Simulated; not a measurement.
# Cd2I2, r2SCAN: a self-consistent calculation at fixed positions

Program: an electronic-structure code (development build), plane waves with its own PAW datasets. The cell is a known structure type with other elements put in, at an estimated volume. It was generated, and needn't be a real material.

## Input

Lengths are in Å, energies in eV and positions fractional. Keys for the starting density, mixing and convergence are left out.

```yaml
crystal:
  lattice:
    - [4.749434, 0.0, 0.0]
    - [-2.374717, 4.113132, 0.0]
    - [0.0, 0.0, 7.753728]
  atoms:
    - { symbol: Cd, position: [0.33333, 0.66667, 0.0] }
    - { symbol: Cd, position: [0.66666, 0.33333, 0.5] }
    - { symbol: I, position: [0.33333, 0.66667, 0.385] }
    - { symbol: I, position: [0.66666, 0.33333, 0.885] }
kpoints:
  mp_grid: { grid: [5, 5, 3], shift: [0.0, 0.0, 0.0] }
magnetization:
  spin_polarized: false
scf:
  occupations: { method: cold, width: 0.038 }
  lower_state_search: "off"
hamiltonian:
  pseudopotentials: { kind: paw }
  xc: r2scan
basis:
  ecutwfc: 500
```

## Result

- Free energy: -31591.9063 eV per cell, -7897.9766 eV per atom (its zero depends on the PAW datasets)
- Energy extrapolated to zero smearing: -31591.9060 eV per cell
- Valence electrons: 74
- k-points at the start of the run: 10
- Spin: not polarised

Electrons near each atom are the smooth valence density's integral over a sphere (radii in Å: Cd 1.40, I 1.40). The spheres may overlap, only waves up to 11 Å⁻¹ are summed, and the values aren't ionic charges.

| Atom | Electrons |
|---|---|
| Cd 1 | 18.70 |
| Cd 2 | 18.70 |
| I 3 | 15.12 |
| I 4 | 15.12 |

Long-wave Fourier components of the smooth valence density, as its integral over the cell times exp(-iG·r), in electrons:

| h k l | d, Å | Re | Im |
|---|---|---|---|
| 1 0 0 | 4.113 | -28.5 | 0.00 |
| 1 -1 0 | 4.113 | -28.5 | 0.00 |
| 0 1 0 | 4.113 | -28.5 | 0.00 |
| 0 0 2 | 3.877 | 34.0 | 24.1 |
| 1 0 1 | 3.634 | -13.4 | -10.9 |
| 1 0 -1 | 3.634 | 13.4 | -10.9 |
| 1 -1 1 | 3.634 | 13.4 | 10.9 |
| 1 -1 -1 | 3.634 | -13.4 | 10.9 |
| 0 1 1 | 3.634 | 13.4 | 10.9 |
| 0 1 -1 | 3.634 | -13.4 | 10.9 |
| 0 1 2 | 2.821 | -14.1 | -9.47 |
| 0 1 -2 | 2.821 | -14.1 | 9.47 |
| 1 0 2 | 2.821 | -14.1 | -9.47 |
| 1 0 -2 | 2.821 | -14.1 | 9.47 |

This state isn't known to be the ground state.
